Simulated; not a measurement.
# Pb2V2O6, PBE +U: a self-consistent calculation at fixed positions

Program: an electronic-structure code (development build), plane waves with its own PAW datasets. The cell matches entry 4004043 of the Crystallography Open Database, at 0.993 times its volume per atom.

## Input

Lengths are in Å, energies in eV and positions fractional. Keys for the starting density, mixing and convergence are left out.

```yaml
crystal:
  lattice:
    - [3.79802512, 3.79802512, 0.0]
    - [0.0, 3.79802512, 4.68685563]
    - [3.79802512, 0.0, 4.68685563]
  atoms:
    - { symbol: Pb, position: [0.0, 0.0, 0.0] }
    - { symbol: Pb, position: [0.5, 0.5, 0.5] }
    - { symbol: V, position: [0.2163, 0.2837, 0.2837] }
    - { symbol: V, position: [0.7163, 0.7837, 0.7837] }
    - { symbol: O, position: [0.3949, 0.1051, 0.1051] }
    - { symbol: O, position: [0.8949, 0.6051, 0.6051] }
    - { symbol: O, position: [0.40425, 0.59575, 0.09575] }
    - { symbol: O, position: [0.90425, 0.09575, 0.59575] }
    - { symbol: O, position: [0.40425, 0.09575, 0.59575] }
    - { symbol: O, position: [0.90425, 0.59575, 0.09575] }
kpoints:
  mp_grid: { grid: [4, 4, 4], shift: [0.0, 0.5, 0.5] }
magnetization:
  spin_polarized: true
scf:
  occupations: { method: cold, width: 0.092 }
hamiltonian:
  pseudopotentials: { kind: paw }
  xc: pbe
  hubbard:
    projectors: all-electron-ortho-atomic
    sites: [{ species: V, l: d, u_eff: 4.1 }]
basis:
  ecutwfc: 420
```

## Result

- Free energy: -33039.2584 eV per cell, -3303.9258 eV per atom (its zero depends on the PAW datasets)
- Energy extrapolated to zero smearing: -33039.2584 eV per cell
- Valence electrons: 90
- k-points at the start of the run: 32 (the crystal's symmetry wasn't imposed)
- Spin: collinear
- Total spin moment of the cell: about 0.0 μB

Electrons near each atom are the smooth valence density's integral over a sphere (radii in Å: Pb 1.40, V 1.40, O 0.95). The spheres may overlap, only waves up to 11 Å⁻¹ are summed, and the values aren't ionic charges. The spin moments are the program's own, from other spheres that don't overlap.

| Atom | Electrons | Spin moment, μB |
|---|---|---|
| Pb 1 | 11.94 | 0.00 |
| Pb 2 | 11.94 | 0.00 |
| V 3 | 13.32 | -0.74 |
| V 4 | 13.32 | 0.74 |
| O 5 | 5.70 | 0.08 |
| O 6 | 5.70 | -0.08 |
| O 7 | 5.72 | 0.00 |
| O 8 | 5.72 | 0.00 |
| O 9 | 5.72 | 0.00 |
| O 10 | 5.72 | 0.00 |

Long-wave Fourier components of the smooth valence density, as its integral over the cell times exp(-iG·r), in electrons:

| h k l | d, Å | Re | Im |
|---|---|---|---|
| 0 1 1 | 4.687 | -3.29 | 18.1 |
| 1 0 1 | 3.798 | -10.5 | 0.00 |
| 1 1 0 | 3.798 | -10.5 | 0.00 |
| 1 0 -1 | 2.951 | 27.3 | -1.94 |
| 1 1 2 | 2.951 | 27.3 | 1.94 |
| 1 2 1 | 2.951 | 27.3 | 1.94 |
| 1 -1 0 | 2.951 | 27.3 | -1.94 |
| 0 1 -1 | 2.686 | 19.8 | 0.00 |
| 2 1 1 | 2.686 | 19.8 | 0.00 |
| 0 2 2 | 2.343 | 2.60 | -23.7 |
| 0 0 2 | 2.330 | 5.86 | -15.4 |
| 0 2 0 | 2.330 | 5.86 | -15.4 |
| 2 0 0 | 2.330 | 5.86 | 15.4 |
| 2 2 2 | 2.330 | 5.86 | -15.4 |

This state isn't known to be the ground state.
